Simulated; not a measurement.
# ISr2N, PBE with spin-orbit coupling: a self-consistent calculation at fixed positions

Program: an electronic-structure code (development build), plane waves with its own PAW datasets. The cell matches entry 1528373 of the Crystallography Open Database, at 0.981 times its volume per atom.

## Input

Lengths are in Å, energies in eV and positions fractional. Keys for the starting density, mixing and convergence are left out.

```yaml
crystal:
  lattice:
    - [1.992387, 3.450914, 0.0]
    - [-1.992387, 3.450914, 0.0]
    - [-1.992387, 1.150301, 7.65556]
  atoms:
    - { symbol: I, position: [0.0, 0.0, 0.0] }
    - { symbol: Sr, position: [0.2764, 0.4472, 0.8292] }
    - { symbol: Sr, position: [0.7236, 0.5528, 0.1708] }
    - { symbol: "N", position: [0.5, 0.0, 0.5] }
kpoints:
  mp_grid: { grid: [5, 5, 3], shift: [0.0, 0.0, 0.0] }
magnetization:
  noncollinear: true
  spin_orbit: true
scf:
  occupations: { method: fermi_dirac }
hamiltonian:
  pseudopotentials: { kind: paw_fr }
  xc: pbe
basis:
  ecutwfc: 420
```

## Result

- Free energy: -14982.2853 eV per cell, -3745.5713 eV per atom (its zero depends on the PAW datasets)
- Energy extrapolated to zero smearing: -14982.1977 eV per cell
- Valence electrons: 42
- k-points at the start of the run: 24
- Spin: spinor wavefunctions, with every site's spin moment under 0.01 μB

Electrons near each atom are the smooth valence density's integral over a sphere (radii in Å: I 1.40, Sr 1.40, N 1.02). The spheres may overlap, only waves up to 11 Å⁻¹ are summed, and the values aren't ionic charges.

| Atom | Electrons |
|---|---|
| I 1 | 15.77 |
| Sr 2 | 8.48 |
| Sr 3 | 8.48 |
| N 4 | 4.22 |

Long-wave Fourier components of the smooth valence density, as its integral over the cell times exp(-iG·r), in electrons:

| h k l | d, Å | Re | Im |
|---|---|---|---|
| 0 0 1 | 7.656 | 18.8 | 0.00 |
| 0 0 2 | 3.828 | 9.84 | 0.00 |
| 1 0 0 | 3.413 | 5.65 | 0.00 |
| 0 1 1 | 3.413 | 5.65 | 0.00 |
| 1 1 0 | 3.413 | 5.65 | 0.00 |
| 1 0 -1 | 3.305 | 4.75 | 0.00 |
| 1 1 1 | 3.305 | 4.75 | 0.00 |
| 0 1 0 | 3.305 | 4.75 | 0.00 |
| 1 0 1 | 2.958 | 20.4 | 0.00 |
| 0 1 2 | 2.958 | 20.4 | 0.00 |
| 1 1 -1 | 2.958 | 20.4 | 0.00 |
| 1 0 -2 | 2.759 | 0.24 | 0.00 |
| 0 1 -1 | 2.759 | 0.24 | 0.00 |
| 1 1 2 | 2.759 | 0.24 | 0.00 |

A later search on this cell and these settings reached a state 121 meV per atom lower, so the state above isn't the ground state.
